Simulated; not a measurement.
# GeAg2S4Ba, r2SCAN: a self-consistent calculation at fixed positions

Program: an electronic-structure code (development build), plane waves with its own PAW datasets. The cell is strained, with displaced atoms. It was generated, and needn't be a real material.

## Input

Lengths are in Å, energies in eV and positions fractional. Keys for the starting density, mixing and convergence are left out.

```yaml
crystal:
  lattice:
    - [-3.331527, 3.340939, 3.951288]
    - [3.35929, -3.34675, 3.979884]
    - [3.336766, 3.35199, -3.956238]
  atoms:
    - { symbol: Ge, position: [0.500477, 0.487502, 0.986475] }
    - { symbol: Ag, position: [0.758694, 0.270077, 0.508675] }
    - { symbol: Ag, position: [0.24041, 0.729871, 0.484106] }
    - { symbol: S, position: [0.537366, 0.52723, 0.368747] }
    - { symbol: S, position: [0.466102, 0.846005, 0.004143] }
    - { symbol: S, position: [0.170265, 0.150481, 0.630038] }
    - { symbol: S, position: [0.855985, 0.473379, 0.0155] }
    - { symbol: Ba, position: [0.002693, 0.000562, 0.995657] }
kpoints:
  mp_grid: { grid: [4, 4, 4], shift: [0.5, 0.0, 0.5] }
magnetization:
  spin_polarized: false
scf:
  occupations: { method: fermi_dirac }
  lower_state_search: "off"
hamiltonian:
  pseudopotentials: { kind: paw }
  xc: r2scan
basis:
  ecutwfc: 500
```

## Result

- Free energy: -29105.6105 eV per cell, -3638.2013 eV per atom (its zero depends on the PAW datasets)
- Energy extrapolated to zero smearing: -29105.6105 eV per cell
- Valence electrons: 86
- k-points at the start of the run: 32
- Spin: not polarised

Electrons near each atom are the smooth valence density's integral over a sphere (radii in Å: Ge 1.40, Ag 1.40, S 1.32, Ba 1.40). The spheres may overlap, only waves up to 11 Å⁻¹ are summed, and the values aren't ionic charges.

| Atom | Electrons |
|---|---|
| Ge 1 | 13.67 |
| Ag 2 | 18.06 |
| Ag 3 | 18.12 |
| S 4 | 5.52 |
| S 5 | 5.43 |
| S 6 | 5.55 |
| S 7 | 5.56 |
| Ba 8 | 7.35 |

Long-wave Fourier components of the smooth valence density, as the integral over the cell of the density times exp(-iG·r), in electrons:

| h k l | d, Å | Re | Im |
|---|---|---|---|
| 0 1 0 | 5.134 | -13.2 | -0.87 |
| 0 1 -1 | 5.119 | -7.75 | -0.77 |
| 1 0 0 | 5.111 | -7.44 | -0.39 |
| 1 0 -1 | 5.099 | -8.90 | 0.65 |
| 0 0 1 | 4.737 | -11.2 | -0.13 |
| 1 -1 0 | 4.730 | -11.8 | -1.87 |
| 1 1 -1 | 3.966 | -18.9 | 0.32 |
| 1 -1 -1 | 3.348 | 32.1 | -2.18 |
| 1 -1 1 | 3.346 | 32.5 | 1.48 |
| 0 2 -1 | 3.048 | 37.3 | 8.62 |
| 1 1 0 | 3.047 | 37.2 | -7.74 |
| 1 1 -2 | 3.035 | 38.1 | -10.8 |
| 2 0 -1 | 3.030 | 38.6 | 7.44 |
| 0 1 1 | 2.808 | 0.16 | 4.25 |

This state isn't known to be the ground state.
